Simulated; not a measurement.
# Sn2Ru2Yb, PBE: a self-consistent calculation at fixed positions

Program: an electronic-structure code (development build), plane waves with its own PAW datasets. The cell is a known structure type with other elements put in, at an estimated volume. It was generated, and needn't be a real material.

## Input

Lengths are in Å, energies in eV and positions fractional. Keys for the starting density, mixing and convergence are left out.

```yaml
crystal:
  lattice:
    - [0.0, 4.475064, 0.0]
    - [4.475064, 0.0, 0.0]
    - [2.237532, 2.237532, -5.197484]
  atoms:
    - { symbol: Sn, position: [0.375, 0.375, 0.25] }
    - { symbol: Sn, position: [0.625, 0.625, 0.75] }
    - { symbol: Ru, position: [0.75, 0.25, 0.5] }
    - { symbol: Ru, position: [0.25, 0.75, 0.5] }
    - { symbol: Yb, position: [0.0, 0.0, 0.0] }
kpoints:
  mp_grid: { grid: [5, 5, 4], shift: [0.5, 0.5, 0.5] }
magnetization:
  spin_polarized: false
scf:
  occupations: { method: fermi_dirac }
  lower_state_search: "off"
hamiltonian:
  pseudopotentials: { kind: paw }
  xc: pbe
basis:
  ecutwfc: 420
```

## Result

- Free energy: -37601.4842 eV per cell, -7520.2968 eV per atom (its zero depends on the PAW datasets)
- Energy extrapolated to zero smearing: -37601.3774 eV per cell
- Valence electrons: 84
- k-points at the start of the run: 30
- Spin: not polarised

Electrons near each atom are the smooth valence density's integral over a sphere (radii in Å: Sn 1.40, Ru 1.40, Yb 1.40). The spheres may overlap, only waves up to 11 Å⁻¹ are summed, and the values aren't ionic charges.

| Atom | Electrons |
|---|---|
| Sn 1 | 12.69 |
| Sn 2 | 12.69 |
| Ru 3 | 15.19 |
| Ru 4 | 15.19 |
| Yb 5 | 21.92 |

Long-wave Fourier components of the smooth valence density, as its integral over the cell times exp(-iG·r), in electrons:

| h k l | d, Å | Re | Im |
|---|---|---|---|
| 0 0 1 | 5.197 | -6.34 | 0.00 |
| 0 1 0 | 4.110 | 4.67 | 0.00 |
| 0 1 1 | 4.110 | 4.67 | 0.00 |
| 1 0 0 | 4.110 | 4.67 | 0.00 |
| 1 0 1 | 4.110 | 4.67 | 0.00 |
| 1 1 1 | 3.164 | 13.7 | 0.00 |
| 1 -1 0 | 3.164 | 13.7 | 0.00 |
| 0 1 2 | 2.740 | 26.1 | 0.00 |
| 0 1 -1 | 2.740 | 26.1 | 0.00 |
| 1 0 2 | 2.740 | 26.1 | 0.00 |
| 1 0 -1 | 2.740 | 26.1 | 0.00 |
| 1 1 0 | 2.703 | 32.8 | 0.00 |
| 1 1 2 | 2.703 | 32.8 | 0.00 |
| 1 -1 1 | 2.703 | 32.8 | 0.00 |

This state isn't known to be the ground state.
